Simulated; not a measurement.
# B3LiCa4N6, a composed functional: a self-consistent calculation at fixed positions

Program: an electronic-structure code (development build), plane waves with its own PAW datasets. The cell matches entry 8103446 of the Crystallography Open Database, at 1.040 times its volume per atom.

## Input

Lengths are in Å, energies in eV and positions fractional. Keys for the starting density, mixing and convergence are left out.

```yaml
crystal:
  lattice:
    - [-3.60382073, 3.60382073, 3.60382073]
    - [3.60382073, -3.60382073, 3.60382073]
    - [3.60382073, 3.60382073, -3.60382073]
  atoms:
    - { symbol: B, position: [0.0, 0.5, 0.5] }
    - { symbol: B, position: [0.5, 0.0, 0.5] }
    - { symbol: B, position: [0.5, 0.5, 0.0] }
    - { symbol: Li, position: [0.0, 0.0, 0.0] }
    - { symbol: Ca, position: [0.5, 0.5, 0.5] }
    - { symbol: Ca, position: [0.5, 0.0, 0.0] }
    - { symbol: Ca, position: [0.0, 0.0, 0.5] }
    - { symbol: Ca, position: [0.0, 0.5, 0.0] }
    - { symbol: "N", position: [0.0, 0.313, 0.313] }
    - { symbol: "N", position: [0.313, 0.0, 0.313] }
    - { symbol: "N", position: [0.0, 0.687, 0.687] }
    - { symbol: "N", position: [0.687, 0.0, 0.687] }
    - { symbol: "N", position: [0.313, 0.313, 0.0] }
    - { symbol: "N", position: [0.687, 0.687, 0.0] }
kpoints:
  mp_grid: { grid: [4, 4, 4], shift: [0.0, 0.0, 0.0] }
magnetization:
  spin_polarized: false
scf:
  occupations: { method: fermi_dirac, width: 0.0171 }
  lower_state_search: "off"
hamiltonian:
  pseudopotentials: { kind: paw }
  xc: { exchange: { rpbe: 0.34, rpw86: 0.66 }, correlation: vwn5 }
basis:
  ecutwfc: 420
```

## Result

- Free energy: -10487.5017 eV per cell, -749.1073 eV per atom (its zero depends on the PAW datasets)
- Energy extrapolated to zero smearing: -10487.5017 eV per cell
- Valence electrons: 82
- k-points at the start of the run: 8
- Spin: not polarised

Electrons near each atom are the smooth valence density's integral over a sphere (radii in Å: B 1.15, Li 1.40, Ca 1.40, N 1.02). The spheres may overlap, only waves up to 11 Å⁻¹ are summed, and the values aren't ionic charges.

| Atom | Electrons |
|---|---|
| B 1 | 4.42 |
| B 2 | 4.42 |
| B 3 | 4.42 |
| Li 4 | 2.99 |
| Ca 5 | 8.47 |
| Ca 6 | 8.47 |
| Ca 7 | 8.47 |
| Ca 8 | 8.47 |
| N 9 | 5.14 |
| N 10 | 5.14 |
| N 11 | 5.14 |
| N 12 | 5.14 |
| N 13 | 5.14 |
| N 14 | 5.14 |

Long-wave Fourier components of the smooth valence density, as its integral over the cell times exp(-iG·r), in electrons:

| h k l | d, Å | Re | Im |
|---|---|---|---|
| 0 0 1 | 5.097 | 2.43 | 0.00 |
| 0 1 0 | 5.097 | 2.43 | 0.00 |
| 0 1 -1 | 5.097 | 2.43 | 0.00 |
| 1 0 0 | 5.097 | 2.43 | 0.00 |
| 1 0 -1 | 5.097 | 2.43 | 0.00 |
| 1 -1 0 | 5.097 | 2.43 | 0.00 |
| 1 1 -1 | 3.604 | -8.37 | 0.00 |
| 1 -1 1 | 3.604 | -8.37 | 0.00 |
| 1 -1 -1 | 3.604 | -8.37 | 0.00 |
| 0 1 1 | 2.942 | -9.92 | 0.00 |
| 0 1 -2 | 2.942 | -9.92 | 0.00 |
| 0 2 -1 | 2.942 | -9.92 | 0.00 |
| 1 0 1 | 2.942 | -9.92 | 0.00 |
| 1 0 -2 | 2.942 | -9.92 | 0.00 |

This state isn't known to be the ground state.
